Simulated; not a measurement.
# Br8Ta2, r2SCAN: a self-consistent calculation at fixed positions

Program: an electronic-structure code (development build), plane waves with its own PAW datasets. The cell is a known structure type with other elements put in, at an estimated volume. It was generated, and needn't be a real material.

## Input

Lengths are in Å, energies in eV and positions fractional. Keys for the starting density, mixing and convergence are left out.

```yaml
crystal:
  lattice:
    - [0.0, 7.162685, 0.0]
    - [6.289419, -3.581343, 0.0]
    - [-0.580447, 3.581343, -6.446015]
  atoms:
    - { symbol: Br, position: [0.1871, 0.2105, 0.8363] }
    - { symbol: Br, position: [0.8129, 0.7895, 0.1637] }
    - { symbol: Br, position: [0.2871, 0.7597, 0.1855] }
    - { symbol: Br, position: [0.7129, 0.2403, 0.8145] }
    - { symbol: Br, position: [0.2792, 0.7443, 0.6983] }
    - { symbol: Br, position: [0.2332, 0.2557, 0.3017] }
    - { symbol: Br, position: [0.7208, 0.2557, 0.3017] }
    - { symbol: Br, position: [0.7668, 0.7443, 0.6983] }
    - { symbol: Ta, position: [0.27974, 0.0, 0.0] }
    - { symbol: Ta, position: [0.72026, 0.0, 0.0] }
kpoints:
  mp_grid: { grid: [3, 3, 3], shift: [0.0, 0.0, 0.0] }
magnetization:
  spin_polarized: false
scf:
  occupations: { method: fermi_dirac, width: 0.0272 }
  lower_state_search: "off"
hamiltonian:
  pseudopotentials: { kind: paw }
  xc: r2scan
total_charge: -1
basis:
  ecutwfc: 500
```

## Result

- Free energy: -42235.8135 eV per cell, -4223.5813 eV per atom (its zero depends on the PAW datasets)
- Energy extrapolated to zero smearing: -42235.8060 eV per cell
- Valence electrons: 83
- k-points at the start of the run: 10
- Spin: not polarised

Electrons near each atom are the smooth valence density's integral over a sphere (radii in Å: Br 1.40, Ta 1.40). The spheres may overlap, only waves up to 11 Å⁻¹ are summed, and the values aren't ionic charges.

| Atom | Electrons |
|---|---|
| Br 1 | 6.20 |
| Br 2 | 6.20 |
| Br 3 | 6.24 |
| Br 4 | 6.24 |
| Br 5 | 6.22 |
| Br 6 | 6.22 |
| Br 7 | 6.22 |
| Br 8 | 6.22 |
| Ta 9 | 11.26 |
| Ta 10 | 11.26 |

Long-wave Fourier components of the smooth valence density, as its integral over the cell times exp(-iG·r), in electrons:

| h k l | d, Å | Re | Im |
|---|---|---|---|
| 0 0 1 | 6.446 | 24.8 | 0.00 |
| 0 1 0 | 6.264 | 24.2 | 0.00 |
| 1 0 0 | 5.701 | -3.07 | 0.00 |
| 1 -1 1 | 5.701 | -3.07 | 0.00 |
| 1 0 1 | 5.506 | -3.56 | 0.00 |
| 1 -1 0 | 5.506 | -3.56 | 0.00 |
| 0 1 -1 | 4.708 | 22.2 | 0.00 |
| 0 1 1 | 4.304 | 17.7 | 0.00 |
| 1 0 -1 | 3.611 | -1.17 | 0.00 |
| 1 -1 2 | 3.611 | -1.17 | 0.00 |
| 2 -1 1 | 3.581 | -14.1 | 0.00 |
| 1 1 0 | 3.546 | -1.89 | 0.00 |
| 1 -2 1 | 3.546 | -1.89 | 0.00 |
| 1 0 2 | 3.464 | -1.73 | 0.00 |

This state isn't known to be the ground state.
